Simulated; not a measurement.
# Ce4Rh2InGe4, PBE: a self-consistent calculation at fixed positions

Program: an electronic-structure code (development build), plane waves with its own PAW datasets. The cell is a known structure type with other elements put in, then strained and with its atoms displaced. It was generated, and needn't be a real material.

## Input

Lengths are in Å, energies in eV and positions fractional. Keys for the starting density, mixing and convergence are left out.

```yaml
crystal:
  lattice:
    - [0.04125, 4.483861, 0.059376]
    - [7.913084, -2.166135, 0.076563]
    - [2.08531, -0.073995, -6.597436]
  atoms:
    - { symbol: Ce, position: [0.368755, 0.695992, 0.948299] }
    - { symbol: Ce, position: [0.66765, 0.32771, 0.032956] }
    - { symbol: Ce, position: [0.614443, 0.202808, 0.619969] }
    - { symbol: Ce, position: [0.371824, 0.808933, 0.381018] }
    - { symbol: Rh, position: [0.199745, 0.443707, 0.365089] }
    - { symbol: Rh, position: [0.780295, 0.552832, 0.644136] }
    - { symbol: In, position: [0.999532, 0.995435, 0.014049] }
    - { symbol: Ge, position: [0.077621, 0.146658, 0.350759] }
    - { symbol: Ge, position: [0.946498, 0.870935, 0.644865] }
    - { symbol: Ge, position: [0.20424, 0.434976, 0.725681] }
    - { symbol: Ge, position: [0.774479, 0.592668, 0.266253] }
kpoints:
  mp_grid: { grid: [4, 3, 3], shift: [0.5, 0.0, 0.5] }
magnetization:
  spin_polarized: false
scf:
  occupations: { method: fermi_dirac }
  lower_state_search: "off"
hamiltonian:
  pseudopotentials: { kind: paw }
  xc: pbe
basis:
  ecutwfc: 420
```

## Result

- Free energy: -61893.7473 eV per cell, -5626.7043 eV per atom (its zero depends on the PAW datasets)
- Energy extrapolated to zero smearing: -61893.3963 eV per cell
- Valence electrons: 151
- k-points at the start of the run: 18
- Spin: not polarised

Electrons near each atom are the smooth valence density's integral over a sphere (radii in Å: Ce 1.40, Rh 1.40, In 1.40, Ge 1.40). The spheres may overlap, only waves up to 11 Å⁻¹ are summed, and the values aren't ionic charges.

| Atom | Electrons |
|---|---|
| Ce 1 | 9.41 |
| Ce 2 | 9.44 |
| Ce 3 | 9.42 |
| Ce 4 | 9.43 |
| Rh 5 | 16.51 |
| Rh 6 | 16.59 |
| In 7 | 11.48 |
| Ge 8 | 13.15 |
| Ge 9 | 13.10 |
| Ge 10 | 13.40 |
| Ge 11 | 13.25 |

Long-wave Fourier components of the smooth valence density, as its integral over the cell times exp(-iG·r), in electrons:

| h k l | d, Å | Re | Im |
|---|---|---|---|
| 0 1 0 | 7.595 | -25.4 | 1.44 |
| 0 0 1 | 6.623 | -22.5 | 0.41 |
| 0 1 1 | 5.909 | 6.82 | -0.82 |
| 0 1 -1 | 4.401 | 14.6 | 3.42 |
| 1 0 0 | 4.329 | 23.4 | -0.28 |
| 1 -1 0 | 4.269 | 18.7 | -0.32 |
| 0 2 1 | 3.802 | -18.8 | 3.61 |
| 0 2 0 | 3.797 | 18.4 | 1.32 |
| 1 -1 -1 | 3.777 | -10.1 | 2.81 |
| 1 0 1 | 3.721 | -16.0 | 1.84 |
| 1 0 -1 | 3.534 | -0.55 | 3.78 |
| 1 -1 1 | 3.425 | 3.80 | -3.54 |
| 0 1 2 | 3.419 | 27.8 | -2.65 |
| 1 1 0 | 3.400 | 2.68 | -3.26 |

This state isn't known to be the ground state.
